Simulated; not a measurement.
# As2Tb2Na2, a composed functional +U: a self-consistent calculation at fixed positions

Program: an electronic-structure code (development build), plane waves with its own PAW datasets. The cell is a known structure type with other elements put in, then strained and with its atoms displaced. It was generated, and needn't be a real material.

## Input

Lengths are in Å, energies in eV and positions fractional. Keys for the starting density, mixing and convergence are left out.

```yaml
crystal:
  lattice:
    - [4.502124, -0.027661, -0.021275]
    - [-0.027661, 4.616423, -0.017267]
    - [-0.035798, -0.029054, 7.653982]
  symmetry: { detect: false, time_reversal: true }
  atoms:
    - { symbol: As, position: [0.025852, 0.490033, 0.23218] }
    - { symbol: As, position: [0.486507, 0.003107, 0.775715] }
    - { symbol: Tb, position: [0.011721, 0.008172, 0.982663] }
    - { symbol: Tb, position: [0.466756, 0.507175, 0.007204] }
    - { symbol: Na, position: [0.993592, 0.509201, 0.66502] }
    - { symbol: Na, position: [0.502928, 0.044829, 0.344352] }
kpoints:
  mp_grid: { grid: [4, 4, 3], shift: [0.5, 0.0, 0.0] }
magnetization:
  spin_polarized: false
scf:
  occupations: { method: methfessel_paxton, width: 0.0227 }
hamiltonian:
  pseudopotentials: { kind: paw }
  xc:
    exchange: { pbe: { weight: 1.0, kappa: 0.809, mu: 0.2747 } }
    correlation: pbe
  hubbard:
    projectors: all-electron-ortho-atomic
    sites: [{ species: As, l: p, u_eff: 4.85 }]
basis:
  ecutwfc: 420
```

## Result

- Free energy: -32755.9616 eV per cell, -5459.3269 eV per atom (its zero depends on the PAW datasets)
- Energy extrapolated to zero smearing: -32755.9614 eV per cell
- Valence electrons: 86
- k-points at the start of the run: 24
- Spin: not polarised

Electrons near each atom are the smooth valence density's integral over a sphere (radii in Å: As 1.40, Tb 1.40, Na 1.40). The spheres may overlap, only waves up to 11 Å⁻¹ are summed, and the values aren't ionic charges.

| Atom | Electrons |
|---|---|
| As 1 | 14.25 |
| As 2 | 14.31 |
| Tb 3 | 17.04 |
| Tb 4 | 17.04 |
| Na 5 | 8.22 |
| Na 6 | 8.21 |

Eigenvalues of the Hubbard occupation matrices (for one spin):

- As 1 4p: 0.66 0.70 0.73
- As 2 4p: 0.68 0.69 0.71

Long-wave Fourier components of the smooth valence density, as its integral over the cell times exp(-iG·r), in electrons:

| h k l | d, Å | Re | Im |
|---|---|---|---|
| 0 0 1 | 7.654 | 29.3 | 1.26 |
| 0 1 0 | 4.616 | -0.28 | -2.82 |
| 1 0 0 | 4.502 | 0.17 | -6.86 |
| 0 1 -1 | 3.966 | 2.78 | -13.0 |
| 0 1 1 | 3.939 | -2.17 | 14.3 |
| 1 0 -1 | 3.896 | 1.06 | 4.32 |
| 1 0 1 | 3.864 | -1.11 | -13.3 |
| 0 0 2 | 3.827 | -1.88 | 3.25 |
| 1 -1 0 | 3.243 | -10.2 | 1.62 |
| 1 1 0 | 3.203 | -10.2 | 2.97 |
| 1 -1 -1 | 2.987 | 24.4 | 3.81 |
| 1 -1 1 | 2.984 | 29.5 | 4.29 |
| 1 1 -1 | 2.968 | 23.5 | -0.99 |
| 0 1 -2 | 2.957 | -1.29 | -19.4 |

This state isn't known to be the ground state.
